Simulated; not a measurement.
# Hg2CuHf, a composed functional: a self-consistent calculation at fixed positions

Program: an electronic-structure code (development build), plane waves with its own PAW datasets. The cell is strained, with displaced atoms. It was generated, and needn't be a real material.

## Input

Lengths are in Å, energies in eV and positions fractional. Keys for the starting density, mixing and convergence are left out.

```yaml
crystal:
  lattice:
    - [0.016903, 3.345781, 3.193659]
    - [3.336361, -0.055159, 3.265721]
    - [3.399766, 3.481247, -0.118563]
  atoms:
    - { symbol: Hg, position: [0.007751, 0.987075, 0.984256], spin: 0.0 }
    - { symbol: Hg, position: [0.769765, 0.76459, 0.713569], spin: 0.0 }
    - { symbol: Cu, position: [0.502672, 0.50395, 0.509578], spin: 1.0 }
    - { symbol: Hf, position: [0.245005, 0.262455, 0.258465], spin: 0.0 }
kpoints:
  mp_grid: { grid: [3, 3, 3], shift: [0, 0, 0] }
magnetization:
  spin_polarized: true
scf:
  occupations: { method: methfessel_paxton, width: 0.0216 }
hamiltonian:
  pseudopotentials: { kind: paw }
  xc: { exchange: pbe, correlation: pbe, exx: { coeff: 0.231 } }
basis:
  ecutwfc: 420
```

## Result

The hybrid ran on the mesh above. Its free energy and density were then corrected to a 5×5×5 mesh, by adding the change that a PBE run showed between the two meshes.

- Free energy: -49970.8737 eV per cell, -12492.7184 eV per atom (its zero depends on the PAW datasets)
- Valence electrons: 85
- k-points at the start of the run: 14
- Spin: collinear
- Total spin moment of the cell: about 0.0 μB

Electrons near each atom are the smooth valence density's integral over a sphere (radii in Å: Hg 1.40, Cu 1.40, Hf 1.40). The spheres may overlap, only waves up to 11 Å⁻¹ are summed, and the values aren't ionic charges. The spin moments are the program's own, from other spheres that don't overlap.

| Atom | Electrons | Spin moment, μB |
|---|---|---|
| Hg 1 | 18.80 | 0.00 |
| Hg 2 | 18.67 | 0.00 |
| Cu 3 | 18.49 | 0.00 |
| Hf 4 | 23.73 | -0.02 |

Long-wave Fourier components of the smooth valence density, as its integral over the cell times exp(-iG·r), in electrons:

| h k l | d, Å | Re | Im |
|---|---|---|---|
| 0 0 1 | 4.003 | -5.68 | -2.95 |
| 0 1 0 | 3.905 | -1.44 | -3.41 |
| 1 1 1 | 3.818 | 0.87 | 8.43 |
| 1 0 0 | 3.796 | 1.15 | -5.51 |
| 1 0 1 | 3.436 | -3.26 | -1.52 |
| 0 1 1 | 3.359 | -3.14 | 1.74 |
| 1 1 0 | 3.285 | -2.74 | 3.53 |
| 0 1 -1 | 2.444 | 47.7 | -3.29 |
| 1 1 2 | 2.430 | 47.1 | 0.38 |
| 1 -1 0 | 2.375 | 46.7 | 0.08 |
| 1 0 -1 | 2.364 | 45.9 | -3.05 |
| 1 2 1 | 2.333 | 45.5 | -2.85 |
| 2 1 1 | 2.310 | 45.5 | -2.73 |
| 1 0 2 | 2.109 | 0.22 | 7.81 |

This state isn't known to be the ground state.
